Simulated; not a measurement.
# F12Cd2Rh2, PBE: a self-consistent calculation at fixed positions

Program: an electronic-structure code (development build), plane waves with its own PAW datasets. The cell is a known structure type with other elements put in, then strained and with its atoms displaced. It was generated, and needn't be a real material.

## Input

Lengths are in Å, energies in eV and positions fractional. Keys for the starting density, mixing and convergence are left out.

```yaml
crystal:
  lattice:
    - [7.752718, 4.344907, 0.237239]
    - [-2.531496, 1.615611, 4.800225]
    - [2.676384, -4.504507, -0.027935]
  atoms:
    - { symbol: F, position: [0.112088, 0.720802, 0.022239] }
    - { symbol: F, position: [0.645263, 0.75013, 0.560496] }
    - { symbol: F, position: [0.441948, 0.726591, 0.03458] }
    - { symbol: F, position: [0.962768, 0.753472, 0.553984] }
    - { symbol: F, position: [0.284064, 0.781323, 0.571104] }
    - { symbol: F, position: [0.800755, 0.742544, 0.032795] }
    - { symbol: F, position: [0.359946, 0.269128, 0.46883] }
    - { symbol: F, position: [0.884724, 0.265486, 0.971239] }
    - { symbol: F, position: [0.023563, 0.242044, 0.467372] }
    - { symbol: F, position: [0.544183, 0.254189, 0.952589] }
    - { symbol: F, position: [0.216079, 0.245884, 0.925267] }
    - { symbol: F, position: [0.72325, 0.251557, 0.453819] }
    - { symbol: Cd, position: [0.249267, 0.476336, 0.71286] }
    - { symbol: Cd, position: [0.755147, 0.494127, 0.2908] }
    - { symbol: Rh, position: [0.986439, 0.990113, 0.037768], spin: 1.0 }
    - { symbol: Rh, position: [0.490964, 0.981924, 0.505348], spin: 1.0 }
kpoints:
  mp_grid: { grid: [2, 4, 4], shift: [0.5, 0.5, 0.5] }
magnetization:
  spin_polarized: true
scf:
  occupations: { method: gaussian, width: 0.1622 }
hamiltonian:
  pseudopotentials: { kind: paw }
  xc: pbe
basis:
  ecutwfc: 420
```

## Result

- Free energy: -39002.6512 eV per cell, -2437.6657 eV per atom (its zero depends on the PAW datasets)
- Energy extrapolated to zero smearing: -39002.5657 eV per cell
- Valence electrons: 158
- k-points at the start of the run: 16
- Spin: collinear
- Total spin moment of the cell: about 2.0 μB

Electrons near each atom are the smooth valence density's integral over a sphere (radii in Å: F 0.96, Cd 1.40, Rh 1.40). The spheres may overlap, only waves up to 11 Å⁻¹ are summed, and the values aren't ionic charges. The spin moments are the program's own, from other spheres that don't overlap.

| Atom | Electrons | Spin moment, μB |
|---|---|---|
| F 1 | 6.63 | 0.06 |
| F 2 | 6.68 | 0.02 |
| F 3 | 6.62 | 0.06 |
| F 4 | 6.62 | 0.03 |
| F 5 | 6.62 | 0.06 |
| F 6 | 6.64 | 0.09 |
| F 7 | 6.80 | 0.04 |
| F 8 | 6.63 | 0.05 |
| F 9 | 6.64 | 0.07 |
| F 10 | 6.60 | 0.07 |
| F 11 | 6.62 | 0.06 |
| F 12 | 6.68 | 0.03 |
| Cd 13 | 19.52 | 0.05 |
| Cd 14 | 19.23 | 0.03 |
| Rh 15 | 15.96 | 0.49 |
| Rh 16 | 15.60 | 0.43 |

Long-wave Fourier components of the smooth valence density, as its integral over the cell times exp(-iG·r), in electrons:

| h k l | d, Å | Re | Im |
|---|---|---|---|
| 1 0 0 | 8.615 | 3.87 | 0.55 |
| 0 1 0 | 4.820 | -8.10 | -0.98 |
| 1 -1 0 | 4.731 | 1.47 | -0.27 |
| 0 1 -1 | 4.625 | 4.00 | 3.04 |
| 0 0 1 | 4.580 | -7.72 | 2.62 |
| 1 -1 1 | 4.330 | -5.74 | 1.04 |
| 2 0 0 | 4.308 | -8.07 | 8.20 |
| 1 0 -1 | 4.219 | -9.81 | 4.59 |
| 1 0 1 | 3.889 | 55.4 | -3.52 |
| 1 1 -1 | 3.861 | 52.9 | 13.5 |
| 1 1 0 | 3.825 | -1.88 | -0.29 |
| 2 -1 0 | 3.695 | 50.8 | -2.66 |
| 2 -1 1 | 3.392 | -4.66 | -0.55 |
| 2 0 -1 | 3.303 | 6.33 | 4.58 |

This state isn't known to be the ground state.
